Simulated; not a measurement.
# Nd2Cu6, PBE: a self-consistent calculation at fixed positions

Program: an electronic-structure code (development build), plane waves with its own PAW datasets. The cell is a known structure type with other elements put in, at an estimated volume. It was generated, and needn't be a real material.

## Input

Lengths are in Å, energies in eV and positions fractional. Keys for the starting density, mixing and convergence are left out.

```yaml
crystal:
  lattice:
    - [4.09615244, 0.0, 0.0]
    - [0.0, 8.19230487, 0.0]
    - [0.0, 0.0, 4.09615244]
  atoms:
    - { symbol: Nd, position: [0.0, 0.0, 0.0], spin: 3.0 }
    - { symbol: Nd, position: [0.0, 0.5, 0.0], spin: 3.0 }
    - { symbol: Cu, position: [0.0, 0.25, 0.5], spin: 1.0 }
    - { symbol: Cu, position: [0.0, 0.75, 0.5], spin: 1.0 }
    - { symbol: Cu, position: [0.5, 0.0, 0.5], spin: 1.0 }
    - { symbol: Cu, position: [0.5, 0.5, 0.5], spin: 1.0 }
    - { symbol: Cu, position: [0.5, 0.25, 0.0], spin: 1.0 }
    - { symbol: Cu, position: [0.5, 0.75, 0.0], spin: 1.0 }
kpoints:
  mp_grid: { grid: [5, 3, 5], shift: [0.5, 0.5, 0.5] }
magnetization:
  spin_polarized: true
scf:
  occupations: { method: fermi_dirac }
hamiltonian:
  pseudopotentials: { kind: paw }
  xc: pbe
basis:
  ecutwfc: 420
```

## Result

- Free energy: -54411.2931 eV per cell, -6801.4116 eV per atom (its zero depends on the PAW datasets)
- Energy extrapolated to zero smearing: -54411.1261 eV per cell
- Valence electrons: 142
- k-points at the start of the run: 38 (the crystal's symmetry wasn't imposed)
- Spin: collinear
- Total spin moment of the cell: about 7.0 μB

Electrons near each atom are the smooth valence density's integral over a sphere (radii in Å: Nd 1.40, Cu 1.40). The spheres may overlap, only waves up to 11 Å⁻¹ are summed, and the values aren't ionic charges. The spin moments are the program's own, from other spheres that don't overlap.

| Atom | Electrons | Spin moment, μB |
|---|---|---|
| Nd 1 | 11.67 | 3.19 |
| Nd 2 | 11.67 | 3.19 |
| Cu 3 | 18.43 | 0.03 |
| Cu 4 | 18.43 | 0.03 |
| Cu 5 | 18.43 | 0.03 |
| Cu 6 | 18.43 | 0.03 |
| Cu 7 | 18.43 | 0.03 |
| Cu 8 | 18.43 | 0.03 |

Long-wave Fourier components of the smooth valence density, as its integral over the cell times exp(-iG·r), in electrons:

| h k l | d, Å | Re | Im |
|---|---|---|---|
| 0 0 1 | 4.096 | -14.7 | 0.00 |
| 1 0 0 | 4.096 | -14.7 | 0.00 |
| 0 2 0 | 4.096 | -14.7 | 0.00 |
| 1 0 1 | 2.896 | -16.0 | 0.00 |
| 1 0 -1 | 2.896 | -16.0 | 0.00 |
| 0 2 1 | 2.896 | -16.0 | 0.00 |
| 0 2 -1 | 2.896 | -16.0 | 0.00 |
| 1 2 0 | 2.896 | -16.0 | 0.00 |
| 1 -2 0 | 2.896 | -16.0 | 0.00 |
| 1 2 1 | 2.365 | 85.8 | 0.00 |
| 1 2 -1 | 2.365 | 85.8 | 0.00 |
| 1 -2 1 | 2.365 | 85.8 | 0.00 |
| 1 -2 -1 | 2.365 | 85.8 | 0.00 |
| 0 0 2 | 2.048 | 76.1 | 0.00 |

This state isn't known to be the ground state. An open f shell has many self-consistent states, and a run often ends in a higher one.
